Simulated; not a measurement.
# Tl8Se2Cd4, a composed functional: a self-consistent calculation at fixed positions

Program: an electronic-structure code (development build), plane waves with its own PAW datasets. The cell is a known structure type with other elements put in, at an estimated volume. It was generated, and needn't be a real material.

## Input

Lengths are in Å, energies in eV and positions fractional. Keys for the starting density, mixing and convergence are left out.

```yaml
crystal:
  lattice:
    - [-3.793228, 6.510859, 0.0]
    - [3.793228, 0.0, 8.146626]
    - [3.793228, 6.510859, 0.0]
  atoms:
    - { symbol: Tl, position: [0.8047, 0.1066, 0.2561] }
    - { symbol: Tl, position: [0.3019, 0.1066, 0.1373] }
    - { symbol: Tl, position: [0.1373, 0.3934, 0.3019] }
    - { symbol: Tl, position: [0.2561, 0.3934, 0.8047] }
    - { symbol: Tl, position: [0.1953, 0.8934, 0.7439] }
    - { symbol: Tl, position: [0.6981, 0.8934, 0.8627] }
    - { symbol: Tl, position: [0.8627, 0.6066, 0.6981] }
    - { symbol: Tl, position: [0.7439, 0.6066, 0.1953] }
    - { symbol: Se, position: [0.125, 0.25, 0.125] }
    - { symbol: Se, position: [0.875, 0.75, 0.875] }
    - { symbol: Cd, position: [0.4475, 0.25, 0.4475] }
    - { symbol: Cd, position: [0.8025, 0.25, 0.8025] }
    - { symbol: Cd, position: [0.5525, 0.75, 0.5525] }
    - { symbol: Cd, position: [0.1975, 0.75, 0.1975] }
kpoints:
  mp_grid: { grid: [3, 3, 3], shift: [0.5, 0.5, 0.5] }
magnetization:
  spin_polarized: false
scf:
  occupations: { method: cold, width: 0.0266 }
  lower_state_search: "off"
hamiltonian:
  pseudopotentials: { kind: paw }
  xc:
    exchange: { pbe: { weight: 1.0, kappa: 1.242, mu: 0.1301 } }
    correlation: pbe
total_charge: 1
basis:
  ecutwfc: 420
```

## Result

- Free energy: -133919.1085 eV per cell, -9565.6506 eV per atom (its zero depends on the PAW datasets)
- Energy extrapolated to zero smearing: -133919.1079 eV per cell
- Valence electrons: 215
- k-points at the start of the run: 8
- Spin: not polarised

Electrons near each atom are the smooth valence density's integral over a sphere (radii in Å: Tl 1.40, Se 1.40, Cd 1.40). The spheres may overlap, only waves up to 11 Å⁻¹ are summed, and the values aren't ionic charges.

| Atom | Electrons |
|---|---|
| Tl 1 | 11.74 |
| Tl 2 | 11.74 |
| Tl 3 | 11.74 |
| Tl 4 | 11.74 |
| Tl 5 | 11.74 |
| Tl 6 | 11.74 |
| Tl 7 | 11.74 |
| Tl 8 | 11.74 |
| Se 9 | 17.43 |
| Se 10 | 17.43 |
| Cd 11 | 18.61 |
| Cd 12 | 18.61 |
| Cd 13 | 18.61 |
| Cd 14 | 18.61 |

Long-wave Fourier components of the smooth valence density, as its integral over the cell times exp(-iG·r), in electrons:

| h k l | d, Å | Re | Im |
|---|---|---|---|
| 0 0 1 | 6.081 | 11.5 | 0.00 |
| 0 1 1 | 6.081 | -11.5 | 0.00 |
| 1 0 0 | 6.081 | 11.5 | 0.00 |
| 1 -1 0 | 6.081 | 11.5 | 0.00 |
| 1 1 1 | 5.086 | -4.01 | 0.00 |
| 1 -1 1 | 5.086 | 4.01 | 0.00 |
| 0 1 -1 | 4.182 | 26.8 | 0.00 |
| 0 2 1 | 4.182 | -26.8 | 0.00 |
| 1 1 0 | 4.182 | -26.8 | 0.00 |
| 1 -2 0 | 4.182 | -26.8 | 0.00 |
| 0 2 0 | 4.073 | -72.1 | 0.00 |
| 1 0 2 | 3.671 | -70.4 | 0.00 |
| 1 1 2 | 3.671 | -70.4 | 0.00 |
| 2 0 1 | 3.671 | -70.4 | 0.00 |

This state isn't known to be the ground state.
